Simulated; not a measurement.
# Na2HF6, PBEsol: a self-consistent calculation at fixed positions

Program: an electronic-structure code (development build), plane waves with its own PAW datasets. The cell is a known structure type with other elements put in, then strained and with its atoms displaced. It was generated, and needn't be a real material.

## Input

Lengths are in Å, energies in eV and positions fractional. Keys for the starting density, mixing and convergence are left out.

```yaml
crystal:
  lattice:
    - [2.703305, 4.439082, 0.134414]
    - [-2.523469, 4.335254, -0.166411]
    - [0.244603, -0.015021, 4.305872]
  atoms:
    - { symbol: Na, position: [0.376352, 0.285205, 0.672614] }
    - { symbol: Na, position: [0.700651, 0.651783, 0.356319] }
    - { symbol: H, position: [0.983244, 0.98406, 0.993772] }
    - { symbol: F, position: [0.114734, 0.163219, 0.254929] }
    - { symbol: F, position: [0.650471, 0.208257, 0.271427] }
    - { symbol: F, position: [0.179391, 0.675717, 0.226527] }
    - { symbol: F, position: [0.312983, 0.842119, 0.786073] }
    - { symbol: F, position: [0.858136, 0.865698, 0.760655] }
    - { symbol: F, position: [0.858598, 0.295132, 0.774466] }
kpoints:
  mp_grid: { grid: [4, 4, 4], shift: [0.0, 0.0, 0.0] }
magnetization:
  spin_polarized: false
scf:
  occupations: { method: fermi_dirac }
  lower_state_search: "off"
hamiltonian:
  pseudopotentials: { kind: paw }
  xc: pbesol
basis:
  ecutwfc: 420
```

## Result

- Free energy: -7762.7878 eV per cell, -862.5320 eV per atom (its zero depends on the PAW datasets)
- Energy extrapolated to zero smearing: -7762.5505 eV per cell
- Valence electrons: 61
- k-points at the start of the run: 36
- Spin: not polarised

Electrons near each atom are the smooth valence density's integral over a sphere (radii in Å: Na 1.40, H 0.66, F 0.96). The spheres may overlap, only waves up to 11 Å⁻¹ are summed, and the values aren't ionic charges.

| Atom | Electrons |
|---|---|
| Na 1 | 8.35 |
| Na 2 | 8.26 |
| H 3 | 0.36 |
| F 4 | 6.46 |
| F 5 | 6.53 |
| F 6 | 6.45 |
| F 7 | 6.49 |
| F 8 | 6.53 |
| F 9 | 6.46 |

Long-wave Fourier components of the smooth valence density, as its integral over the cell times exp(-iG·r), in electrons:

| h k l | d, Å | Re | Im |
|---|---|---|---|
| 1 0 0 | 4.554 | 2.07 | 1.24 |
| 0 1 0 | 4.393 | 2.44 | -3.05 |
| 1 1 0 | 4.384 | 4.83 | 0.03 |
| 0 0 1 | 4.285 | -4.93 | 0.64 |
| 1 0 1 | 3.279 | 6.59 | -4.30 |
| 0 1 -1 | 3.236 | 2.06 | -3.30 |
| 1 1 -1 | 3.081 | 8.36 | 0.21 |
| 1 1 1 | 3.048 | 3.01 | -0.96 |
| 1 0 -1 | 2.983 | 3.16 | -2.01 |
| 0 1 1 | 2.922 | 5.09 | 6.64 |
| 1 -1 0 | 2.599 | 2.17 | -4.24 |
| 2 1 0 | 2.594 | 3.98 | -6.19 |
| 1 2 0 | 2.504 | 3.54 | 0.35 |
| 1 -1 1 | 2.344 | -7.00 | 3.38 |

This state isn't known to be the ground state.
